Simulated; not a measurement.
# AuSn3, HSE06: a self-consistent calculation at fixed positions

Program: an electronic-structure code (development build), plane waves with its own PAW datasets. The cell is a known structure type with other elements put in, then strained and with its atoms displaced. It was generated, and needn't be a real material.

## Input

Lengths are in Å, energies in eV and positions fractional. Keys for the starting density, mixing and convergence are left out.

```yaml
crystal:
  lattice:
    - [4.629574, 0.045389, 0.023734]
    - [0.045389, 4.626129, -0.027766]
    - [0.023734, -0.027766, 4.581696]
  atoms:
    - { symbol: Au, position: [0.031341, 0.93303, 0.045926] }
    - { symbol: Sn, position: [0.005626, 0.498725, 0.44782] }
    - { symbol: Sn, position: [0.511686, 0.988815, 0.552937] }
    - { symbol: Sn, position: [0.475055, 0.553715, 0.99626] }
kpoints:
  mp_grid: { grid: [2, 2, 2], shift: [0, 0, 0] }
magnetization:
  spin_polarized: false
scf:
  occupations: { method: fermi_dirac }
hamiltonian:
  pseudopotentials: { kind: paw }
  xc: hse06
basis:
  ecutwfc: 420
```

## Result

The hybrid ran on the mesh above. Its free energy and density were then corrected to a 4×4×4 mesh, by adding the change that a PBE run showed between the two meshes.

- Free energy: -31236.3803 eV per cell, -7809.0951 eV per atom (its zero depends on the PAW datasets)
- Valence electrons: 61
- k-points at the start of the run: 8
- Spin: not polarised

Electrons near each atom are the smooth valence density's integral over a sphere (radii in Å: Au 1.40, Sn 1.40). The spheres may overlap, only waves up to 11 Å⁻¹ are summed, and the values aren't ionic charges.

| Atom | Electrons |
|---|---|
| Au 1 | 17.87 |
| Sn 2 | 12.14 |
| Sn 3 | 12.14 |
| Sn 4 | 12.24 |

Long-wave Fourier components of the smooth valence density, as its integral over the cell times exp(-iG·r), in electrons:

| h k l | d, Å | Re | Im |
|---|---|---|---|
| 1 0 0 | 4.629 | 4.39 | -4.27 |
| 0 1 0 | 4.625 | 3.82 | 10.5 |
| 0 0 1 | 4.581 | 5.11 | -4.04 |
| 1 1 0 | 3.304 | 3.53 | 1.53 |
| 0 1 -1 | 3.275 | 1.67 | 5.20 |
| 1 0 1 | 3.273 | 2.25 | -13.4 |
| 1 -1 0 | 3.240 | 0.65 | -1.58 |
| 1 0 -1 | 3.239 | 4.20 | 5.26 |
| 0 1 1 | 3.235 | 3.97 | 9.39 |
| 1 1 -1 | 2.682 | 30.1 | 3.54 |
| 1 1 1 | 2.679 | 31.6 | -2.06 |
| 1 -1 1 | 2.665 | 26.1 | -6.01 |
| 1 -1 -1 | 2.626 | 29.8 | -1.38 |
| 2 0 0 | 2.314 | 26.6 | -2.81 |

This state isn't known to be the ground state.
